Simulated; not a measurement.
# Pt4As7, revPBE with spin-orbit coupling: a self-consistent calculation at fixed positions

Program: an electronic-structure code (development build), plane waves with its own PAW datasets. The cell is a crystal's, with a point defect. It was generated, and needn't be a real material.

## Input

Lengths are in Å, energies in eV and positions fractional. Keys for the starting density, mixing and convergence are left out.

```yaml
crystal:
  lattice:
    - [5.952499, -0.061609, -0.126659]
    - [-0.061609, 5.973289, 0.123708]
    - [-0.126659, 0.123708, 6.088613]
  atoms:
    - { symbol: Pt, position: [0.026628, 0.923116, 0.007946] }
    - { symbol: Pt, position: [0.530584, 0.001319, 0.488694] }
    - { symbol: Pt, position: [0.519651, 0.5324, 0.004528] }
    - { symbol: Pt, position: [0.985835, 0.518952, 0.524384] }
    - { symbol: As, position: [0.421191, 0.387922, 0.401583] }
    - { symbol: As, position: [0.095348, 0.625366, 0.908659] }
    - { symbol: As, position: [0.869907, 0.138688, 0.622412] }
    - { symbol: As, position: [0.652282, 0.894355, 0.090259] }
    - { symbol: As, position: [0.63297, 0.585388, 0.599365] }
    - { symbol: As, position: [0.862438, 0.37569, 0.141489] }
    - { symbol: As, position: [0.096662, 0.865641, 0.378574] }
kpoints:
  mp_grid: { grid: [3, 3, 3], shift: [0.5, 0.0, 0.5] }
magnetization:
  noncollinear: true
  spin_orbit: true
scf:
  occupations: { method: gaussian, width: 0.2233 }
hamiltonian:
  pseudopotentials: { kind: paw_fr }
  xc: revpbe
basis:
  ecutwfc: 420
```

## Result

- Free energy: -84289.8846 eV per cell, -7662.7168 eV per atom (its zero depends on the PAW datasets)
- Energy extrapolated to zero smearing: -84289.8330 eV per cell
- Valence electrons: 177
- k-points at the start of the run: 14
- Spin: spinor wavefunctions, with every site's spin moment under 0.01 μB

Electrons near each atom are the smooth valence density's integral over a sphere (radii in Å: Pt 1.40, As 1.40). The spheres may overlap, only waves up to 11 Å⁻¹ are summed, and the values aren't ionic charges.

| Atom | Electrons |
|---|---|
| Pt 1 | 17.76 |
| Pt 2 | 17.11 |
| Pt 3 | 17.14 |
| Pt 4 | 17.45 |
| As 5 | 14.47 |
| As 6 | 15.20 |
| As 7 | 14.29 |
| As 8 | 14.19 |
| As 9 | 14.78 |
| As 10 | 14.19 |
| As 11 | 14.41 |

Long-wave Fourier components of the smooth valence density, as its integral over the cell times exp(-iG·r), in electrons:

| h k l | d, Å | Re | Im |
|---|---|---|---|
| 0 0 1 | 6.081 | -9.94 | -10.1 |
| 0 1 0 | 5.969 | -13.9 | 18.4 |
| 1 0 0 | 5.948 | 11.4 | 22.8 |
| 0 1 1 | 4.348 | -4.28 | 10.1 |
| 1 0 -1 | 4.343 | 12.8 | -6.21 |
| 1 -1 0 | 4.255 | -2.28 | -4.89 |
| 0 1 -1 | 4.176 | 0.96 | 24.2 |
| 1 1 0 | 4.173 | 16.3 | 7.87 |
| 1 0 1 | 4.167 | 5.93 | 6.07 |
| 1 -1 -1 | 3.586 | 21.6 | 6.63 |
| 1 1 -1 | 3.442 | 14.6 | -0.27 |
| 1 1 1 | 3.439 | 18.5 | 1.99 |
| 1 -1 1 | 3.394 | 4.61 | 3.90 |
| 0 0 2 | 3.040 | 56.8 | -13.3 |

This state isn't known to be the ground state.
